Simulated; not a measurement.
# Pb4Tl8Sc4Se16, a composed functional: a self-consistent calculation at fixed positions

Program: an electronic-structure code (development build), plane waves with its own PAW datasets. The cell is a slab in vacuum. It was generated, and needn't be a real material.

## Input

Lengths are in Å, energies in eV and positions fractional. Keys for the starting density, mixing and convergence are left out.

```yaml
crystal:
  lattice:
    - [6.937327, 0.0, 0.0]
    - [0.156433, 8.407848, 0.0]
    - [0.0, 0.0, 29.96379076]
  atoms:
    - { symbol: Pb, position: [0.888934, 0.412409, 0.34240161] }
    - { symbol: Pb, position: [0.265135, 0.91136, 0.60017839] }
    - { symbol: Pb, position: [0.4064, 0.209836, 0.3411633] }
    - { symbol: Pb, position: [0.746724, 0.69956, 0.59132846] }
    - { symbol: Tl, position: [0.079386, 0.197007, 0.47056902] }
    - { symbol: Tl, position: [0.511161, 0.676611, 0.71339013] }
    - { symbol: Tl, position: [0.048943, 0.685849, 0.45967806] }
    - { symbol: Tl, position: [0.434994, 0.168496, 0.71377916] }
    - { symbol: Tl, position: [0.548094, 0.925003, 0.46982932] }
    - { symbol: Tl, position: [0.951036, 0.43305, 0.71632428] }
    - { symbol: Tl, position: [0.594671, 0.450467, 0.46544225] }
    - { symbol: Tl, position: [0.997731, 0.953616, 0.70520136] }
    - { symbol: Sc, position: [0.87936, 0.925278, 0.34321803] }
    - { symbol: Sc, position: [0.284988, 0.445854, 0.59101066] }
    - { symbol: Sc, position: [0.366671, 0.695792, 0.34522526] }
    - { symbol: Sc, position: [0.767284, 0.202424, 0.59464615] }
    - { symbol: Se, position: [0.223515, 0.942199, 0.39006212] }
    - { symbol: Se, position: [0.59412, 0.422341, 0.64412395] }
    - { symbol: Se, position: [0.583434, 0.962043, 0.28367572] }
    - { symbol: Se, position: [0.944751, 0.417566, 0.53268019] }
    - { symbol: Se, position: [0.081053, 0.72818, 0.29075768] }
    - { symbol: Se, position: [0.407272, 0.192197, 0.53510933] }
    - { symbol: Se, position: [0.695285, 0.735069, 0.39575782] }
    - { symbol: Se, position: [0.135701, 0.22231, 0.6440445] }
    - { symbol: Se, position: [0.730458, 0.143236, 0.39150226] }
    - { symbol: Se, position: [0.135626, 0.67035, 0.63808945] }
    - { symbol: Se, position: [0.020747, 0.179599, 0.28460903] }
    - { symbol: Se, position: [0.428858, 0.619949, 0.5346098] }
    - { symbol: Se, position: [0.528335, 0.461223, 0.29958661] }
    - { symbol: Se, position: [0.868673, 0.969782, 0.54553547] }
    - { symbol: Se, position: [0.302635, 0.452647, 0.39903077] }
    - { symbol: Se, position: [0.640502, 0.978404, 0.6386529] }
kpoints:
  mp_grid: { grid: [3, 2, 1], shift: [0.0, 0.0, 0.0] }
magnetization:
  spin_polarized: false
scf:
  occupations: { method: fermi_dirac }
  lower_state_search: "off"
hamiltonian:
  pseudopotentials: { kind: paw }
  xc: { exchange: r2scan, correlation: pbe }
efield:
  axis: 3
  dipole_correction: true
  amplitude: 0.231
basis:
  ecutwfc: 500
```

## Result

- Free energy: -235557.7365 eV per cell, -7361.1793 eV per atom (its zero depends on the PAW datasets)
- Energy extrapolated to zero smearing: -235557.5548 eV per cell
- Valence electrons: 460
- k-points at the start of the run: 4
- Spin: not polarised

Electrons near each atom are the smooth valence density's integral over a sphere (radii in Å: Pb 1.40, Tl 1.40, Sc 1.40, Se 1.40). The spheres may overlap, only waves up to 11 Å⁻¹ are summed, and the values aren't ionic charges.

| Atom | Electrons |
|---|---|
| Pb 1 | 11.83 |
| Pb 2 | 11.95 |
| Pb 3 | 11.90 |
| Pb 4 | 11.92 |
| Tl 5 | 11.16 |
| Tl 6 | 11.13 |
| Tl 7 | 11.17 |
| Tl 8 | 11.17 |
| Tl 9 | 11.17 |
| Tl 10 | 11.14 |
| Tl 11 | 11.21 |
| Tl 12 | 11.16 |
| Sc 13 | 9.51 |
| Sc 14 | 9.57 |
| Sc 15 | 9.50 |
| Sc 16 | 9.48 |
| Se 17 | 15.06 |
| Se 18 | 15.14 |
| Se 19 | 14.85 |
| Se 20 | 15.05 |
| Se 21 | 14.99 |
| Se 22 | 15.01 |
| Se 23 | 15.10 |
| Se 24 | 15.09 |
| Se 25 | 15.10 |
| Se 26 | 15.22 |
| Se 27 | 14.84 |
| Se 28 | 15.16 |
| Se 29 | 15.08 |
| Se 30 | 15.10 |
| Se 31 | 15.10 |
| Se 32 | 15.16 |

Long-wave Fourier components of the smooth valence density, as its integral over the cell times exp(-iG·r), in electrons:

| h k l | d, Å | Re | Im |
|---|---|---|---|
| 0 0 1 | 29.964 | -299 | -11.6 |
| 0 0 2 | 14.982 | 3.58 | -1.67 |
| 0 0 3 | 9.988 | 122 | 28.9 |
| 0 1 0 | 8.408 | 3.07 | -8.59 |
| 0 1 1 | 8.095 | 7.98 | -3.66 |
| 0 1 -1 | 8.095 | -2.98 | 12.9 |
| 0 0 4 | 7.491 | -45.1 | -36.8 |
| 0 1 2 | 7.332 | -16.9 | 4.82 |
| 0 1 -2 | 7.332 | -4.06 | -1.96 |
| 1 0 0 | 6.936 | -14.6 | 1.18 |
| 1 0 1 | 6.757 | 15.4 | 0.88 |
| 1 0 -1 | 6.757 | 9.31 | -3.05 |
| 0 1 3 | 6.432 | 14.2 | 3.33 |
| 0 1 -3 | 6.432 | 5.48 | -4.02 |

This state isn't known to be the ground state.
